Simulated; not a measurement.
# Sr2Ag2As2, r2SCAN: a self-consistent calculation at fixed positions

Program: an electronic-structure code (development build), plane waves with its own PAW datasets. The cell is a slab in vacuum. It was generated, and needn't be a real material.

## Input

Lengths are in Å, energies in eV and positions fractional. Keys for the starting density, mixing and convergence are left out.

```yaml
crystal:
  lattice:
    - [4.453193, 0.0, 0.0]
    - [-2.215243, 3.866596, 0.0]
    - [0.0, 0.0, 23.17467012]
  atoms:
    - { symbol: Sr, position: [0.039338, 0.949503, 0.63322024] }
    - { symbol: Sr, position: [0.036033, 0.041122, 0.45602728] }
    - { symbol: Ag, position: [0.356705, 0.71678, 0.5409322] }
    - { symbol: Ag, position: [0.743304, 0.360077, 0.37824992] }
    - { symbol: As, position: [0.347991, 0.645129, 0.36677976] }
    - { symbol: As, position: [0.629258, 0.290867, 0.54674986] }
kpoints:
  mp_grid: { grid: [5, 5, 1], shift: [0.0, 0.0, 0.0] }
magnetization:
  spin_polarized: false
scf:
  occupations: { method: fermi_dirac }
  lower_state_search: "off"
hamiltonian:
  pseudopotentials: { kind: paw }
  xc: r2scan
efield:
  axis: 3
  dipole_correction: true
  amplitude: 0.072
basis:
  ecutwfc: 500
```

## Result

- Free energy: -32048.9299 eV per cell, -5341.4883 eV per atom (its zero depends on the PAW datasets)
- Energy extrapolated to zero smearing: -32048.8864 eV per cell
- Valence electrons: 88
- k-points at the start of the run: 13
- Spin: not polarised

Electrons near each atom are the smooth valence density's integral over a sphere (radii in Å: Sr 1.40, Ag 1.40, As 1.40). The spheres may overlap, only waves up to 11 Å⁻¹ are summed, and the values aren't ionic charges.

| Atom | Electrons |
|---|---|
| Sr 1 | 7.99 |
| Sr 2 | 8.08 |
| Ag 3 | 18.34 |
| Ag 4 | 18.20 |
| As 5 | 14.08 |
| As 6 | 14.39 |

Long-wave Fourier components of the smooth valence density, as its integral over the cell times exp(-iG·r), in electrons:

| h k l | d, Å | Re | Im |
|---|---|---|---|
| 0 0 1 | 23.175 | -72.1 | -10.5 |
| 0 0 2 | 11.587 | 34.4 | 11.4 |
| 0 0 3 | 7.725 | 2.42 | 0.44 |
| 0 0 4 | 5.794 | -20.0 | -19.8 |
| 0 0 5 | 4.635 | 15.2 | 35.8 |
| 0 1 0 | 3.867 | -11.2 | 1.26 |
| 1 0 0 | 3.864 | -13.1 | -0.64 |
| 0 0 6 | 3.862 | 0.81 | -39.9 |
| 1 -1 0 | 3.854 | -19.0 | -0.27 |
| 0 1 1 | 3.814 | 4.99 | 11.7 |
| 0 1 -1 | 3.814 | 11.1 | -13.4 |
| 1 0 1 | 3.811 | 16.2 | 4.33 |
| 1 0 -1 | 3.811 | 7.89 | -2.29 |
| 1 -1 1 | 3.802 | 19.9 | 7.97 |

This state isn't known to be the ground state.
